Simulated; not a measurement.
# I4F12, PBE: a self-consistent calculation at fixed positions

Program: an electronic-structure code (development build), plane waves with its own PAW datasets. The cell is a known structure type with other elements put in, then strained and with its atoms displaced. It was generated, and needn't be a real material.

## Input

Lengths are in Å, energies in eV and positions fractional. Keys for the starting density, mixing and convergence are left out.

```yaml
crystal:
  lattice:
    - [9.742341, 0.00856, -0.026666]
    - [0.00591, 6.772, 0.005017]
    - [-0.013666, 0.003724, 5.034132]
  atoms:
    - { symbol: I, position: [0.150544, 0.257459, 0.382292] }
    - { symbol: I, position: [0.343929, 0.754597, 0.872257] }
    - { symbol: I, position: [0.663258, 0.241596, 0.121052] }
    - { symbol: I, position: [0.839801, 0.742477, 0.612442] }
    - { symbol: F, position: [0.041147, 0.256826, 0.108214] }
    - { symbol: F, position: [0.457415, 0.747534, 0.610883] }
    - { symbol: F, position: [0.535508, 0.246979, 0.389862] }
    - { symbol: F, position: [0.955074, 0.750567, 0.890584] }
    - { symbol: F, position: [0.153444, 0.532367, 0.362902] }
    - { symbol: F, position: [0.346682, 0.463307, 0.857635] }
    - { symbol: F, position: [0.65124, 0.969866, 0.132066] }
    - { symbol: F, position: [0.846214, 0.03387, 0.639567] }
    - { symbol: F, position: [0.849183, 0.468929, 0.632312] }
    - { symbol: F, position: [0.652672, 0.537155, 0.128406] }
    - { symbol: F, position: [0.34324, 0.024058, 0.862178] }
    - { symbol: F, position: [0.151414, 0.96613, 0.365793] }
kpoints:
  mp_grid: { grid: [2, 3, 4], shift: [0.0, 0.0, 0.5] }
magnetization:
  spin_polarized: false
scf:
  occupations: { method: fermi_dirac }
  lower_state_search: "off"
hamiltonian:
  pseudopotentials: { kind: paw }
  xc: pbe
basis:
  ecutwfc: 420
```

## Result

- Free energy: -39737.4511 eV per cell, -2483.5907 eV per atom (its zero depends on the PAW datasets)
- Energy extrapolated to zero smearing: -39737.4510 eV per cell
- Valence electrons: 152
- k-points at the start of the run: 12
- Spin: not polarised

Electrons near each atom are the smooth valence density's integral over a sphere (radii in Å: I 1.40, F 0.96). The spheres may overlap, only waves up to 11 Å⁻¹ are summed, and the values aren't ionic charges.

| Atom | Electrons |
|---|---|
| I 1 | 15.88 |
| I 2 | 16.03 |
| I 3 | 15.59 |
| I 4 | 15.73 |
| F 5 | 6.82 |
| F 6 | 6.83 |
| F 7 | 6.72 |
| F 8 | 6.77 |
| F 9 | 6.76 |
| F 10 | 6.70 |
| F 11 | 6.76 |
| F 12 | 6.70 |
| F 13 | 6.76 |
| F 14 | 6.68 |
| F 15 | 6.78 |
| F 16 | 6.70 |

Long-wave Fourier components of the smooth valence density, as its integral over the cell times exp(-iG·r), in electrons:

| h k l | d, Å | Re | Im |
|---|---|---|---|
| 1 0 0 | 9.742 | 0.77 | 0.58 |
| 0 1 0 | 6.772 | -0.33 | 0.35 |
| 1 1 0 | 5.565 | -1.35 | -0.95 |
| 1 -1 0 | 5.556 | -1.74 | 1.69 |
| 0 0 1 | 5.034 | -0.95 | 0.67 |
| 2 0 0 | 4.871 | -16.5 | 0.49 |
| 1 0 -1 | 4.482 | -22.0 | 1.92 |
| 1 0 1 | 4.462 | -20.0 | -0.56 |
| 0 1 1 | 4.043 | -39.4 | -0.38 |
| 0 1 -1 | 4.037 | 42.4 | -0.24 |
| 2 1 0 | 3.958 | -46.7 | -1.21 |
| 2 -1 0 | 3.951 | 45.8 | 0.40 |
| 1 -1 -1 | 3.739 | -19.0 | -0.16 |
| 1 1 -1 | 3.737 | 16.8 | -0.89 |

This state isn't known to be the ground state.
